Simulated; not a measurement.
# V2Cu2Li2O8, a composed functional: a self-consistent calculation at fixed positions

Program: an electronic-structure code (development build), plane waves with its own PAW datasets. The cell matches entry 1007065 of the Crystallography Open Database, at 0.965 times its volume per atom.

## Input

Lengths are in Å, energies in eV and positions fractional. Keys for the starting density, mixing and convergence are left out.

```yaml
crystal:
  lattice:
    - [-2.7927663, 2.87083726, 4.32355009]
    - [2.7927663, -2.87083726, 4.32355009]
    - [2.7927663, 2.87083726, -4.32355009]
  atoms:
    - { symbol: V, position: [0.625, 0.375, 0.25] }
    - { symbol: V, position: [0.375, 0.625, 0.75] }
    - { symbol: Cu, position: [0.0, 0.0, 0.0] }
    - { symbol: Cu, position: [0.5, 0.0, 0.5] }
    - { symbol: Li, position: [0.0, 0.0, 0.5] }
    - { symbol: Li, position: [0.0, 0.5, 0.0] }
    - { symbol: O, position: [0.25, 0.25, 0.0] }
    - { symbol: O, position: [0.75, 0.25, 0.5] }
    - { symbol: O, position: [0.75, 0.75, 0.0] }
    - { symbol: O, position: [0.25, 0.75, 0.5] }
    - { symbol: O, position: [0.25, 0.25, 0.5] }
    - { symbol: O, position: [0.25, 0.75, 0.0] }
    - { symbol: O, position: [0.75, 0.25, 0.0] }
    - { symbol: O, position: [0.75, 0.75, 0.5] }
kpoints:
  mp_grid: { grid: [4, 4, 5], shift: [0.0, 0.0, 0.5] }
magnetization:
  spin_polarized: false
scf:
  occupations: { method: cold, width: 0.137 }
  lower_state_search: "off"
hamiltonian:
  pseudopotentials: { kind: paw }
  xc: { exchange: { pbe: 0.12, b88: 0.88 }, correlation: lda }
basis:
  ecutwfc: 420
```

## Result

- Free energy: -24244.3440 eV per cell, -1731.7389 eV per atom (its zero depends on the PAW datasets)
- Energy extrapolated to zero smearing: -24244.3403 eV per cell
- Valence electrons: 118
- k-points at the start of the run: 42
- Spin: not polarised

Electrons near each atom are the smooth valence density's integral over a sphere (radii in Å: V 1.40, Cu 1.40, Li 1.40, O 0.95). The spheres may overlap, only waves up to 11 Å⁻¹ are summed, and the values aren't ionic charges.

| Atom | Electrons |
|---|---|
| V 1 | 13.92 |
| V 2 | 13.92 |
| Cu 3 | 18.89 |
| Cu 4 | 18.89 |
| Li 5 | 3.59 |
| Li 6 | 3.59 |
| O 7 | 5.69 |
| O 8 | 5.69 |
| O 9 | 5.69 |
| O 10 | 5.69 |
| O 11 | 5.76 |
| O 12 | 5.76 |
| O 13 | 5.76 |
| O 14 | 5.76 |

Long-wave Fourier components of the smooth valence density, as its integral over the cell times exp(-iG·r), in electrons:

| h k l | d, Å | Re | Im |
|---|---|---|---|
| 0 1 -1 | 4.783 | 10.0 | 0.00 |
| 1 0 0 | 4.783 | -10.0 | 0.00 |
| 0 1 0 | 4.692 | 18.7 | 0.00 |
| 1 0 -1 | 4.692 | 18.7 | 0.00 |
| 1 1 -1 | 4.324 | 28.0 | 0.00 |
| 0 2 -1 | 2.938 | -16.0 | 0.00 |
| 1 1 0 | 2.938 | 16.0 | 0.00 |
| 1 1 -2 | 2.938 | -16.0 | 0.00 |
| 2 0 -1 | 2.938 | 16.0 | 0.00 |
| 1 -1 1 | 2.871 | 8.90 | 0.00 |
| 1 -1 -1 | 2.793 | 39.9 | 0.00 |
| 1 2 -2 | 2.576 | 13.8 | 0.00 |
| 2 1 -1 | 2.576 | -13.8 | 0.00 |
| 1 2 -1 | 2.561 | 37.2 | 0.00 |

This state isn't known to be the ground state.
